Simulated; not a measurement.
# TiSe2Li, a composed functional: a self-consistent calculation at fixed positions

Program: an electronic-structure code (development build), plane waves with its own PAW datasets. The cell is a known structure type with other elements put in, at an estimated volume. It was generated, and needn't be a real material.

## Input

Lengths are in Å, energies in eV and positions fractional. Keys for the starting density, mixing and convergence are left out.

```yaml
crystal:
  lattice:
    - [3.615666, 0.0, 0.0]
    - [-1.807833, 3.131261, 0.0]
    - [0.0, 0.0, 6.04634]
  atoms:
    - { symbol: Ti, position: [0.0, 0.0, 0.0], spin: 1.0 }
    - { symbol: Se, position: [0.3333, 0.6667, 0.25] }
    - { symbol: Se, position: [0.6667, 0.3333, 0.75] }
    - { symbol: Li, position: [0.0, 0.0, 0.5] }
kpoints:
  mp_grid: { grid: [6, 6, 3], shift: [0, 0, 0] }
magnetization:
  spin_polarized: true
scf:
  occupations: { method: fermi_dirac }
hamiltonian:
  pseudopotentials: { kind: paw }
  xc:
    exchange: hjs_pbesol
    correlation: pbesol
    exx: { coeff: 0.326, omega: 0.176 }
basis:
  ecutwfc: 420
```

## Result

- Free energy: -13577.9172 eV per cell, -3394.4793 eV per atom (its zero depends on the PAW datasets)
- Energy extrapolated to zero smearing: -13577.9172 eV per cell
- Valence electrons: 47
- k-points at the start of the run: 34
- Spin: collinear
- Total spin moment of the cell: about 1.0 μB

Electrons near each atom are the smooth valence density's integral over a sphere (radii in Å: Ti 1.40, Se 1.40, Li 1.40). The spheres may overlap, only waves up to 11 Å⁻¹ are summed, and the values aren't ionic charges. The spin moments are the program's own, from other spheres that don't overlap.

| Atom | Electrons | Spin moment, μB |
|---|---|---|
| Ti 1 | 10.92 | 0.82 |
| Se 2 | 15.27 | -0.01 |
| Se 3 | 15.27 | -0.01 |
| Li 4 | 3.01 | 0.00 |

Long-wave Fourier components of the smooth valence density, as the integral over the cell of the density times exp(-iG·r), in electrons:

| h k l | d, Å | Re | Im |
|---|---|---|---|
| 0 0 1 | 6.046 | 7.74 | 0.00 |
| 0 1 0 | 3.131 | -1.85 | 0.00 |
| 1 0 0 | 3.131 | -1.85 | 0.00 |
| 1 -1 0 | 3.131 | -1.86 | 0.00 |
| 0 0 2 | 3.023 | -13.0 | 0.00 |
| 0 1 1 | 2.780 | 23.0 | 0.00 |
| 0 1 -1 | 2.780 | -13.0 | 0.00 |
| 1 0 1 | 2.780 | -13.0 | 0.00 |
| 1 0 -1 | 2.780 | 23.0 | 0.00 |
| 1 -1 1 | 2.780 | 23.0 | 0.00 |
| 1 -1 -1 | 2.780 | -13.0 | 0.00 |
| 0 1 2 | 2.175 | 15.3 | 0.00 |
| 0 1 -2 | 2.175 | 15.2 | 0.00 |
| 1 0 2 | 2.175 | 15.2 | 0.00 |

This state isn't known to be the ground state.
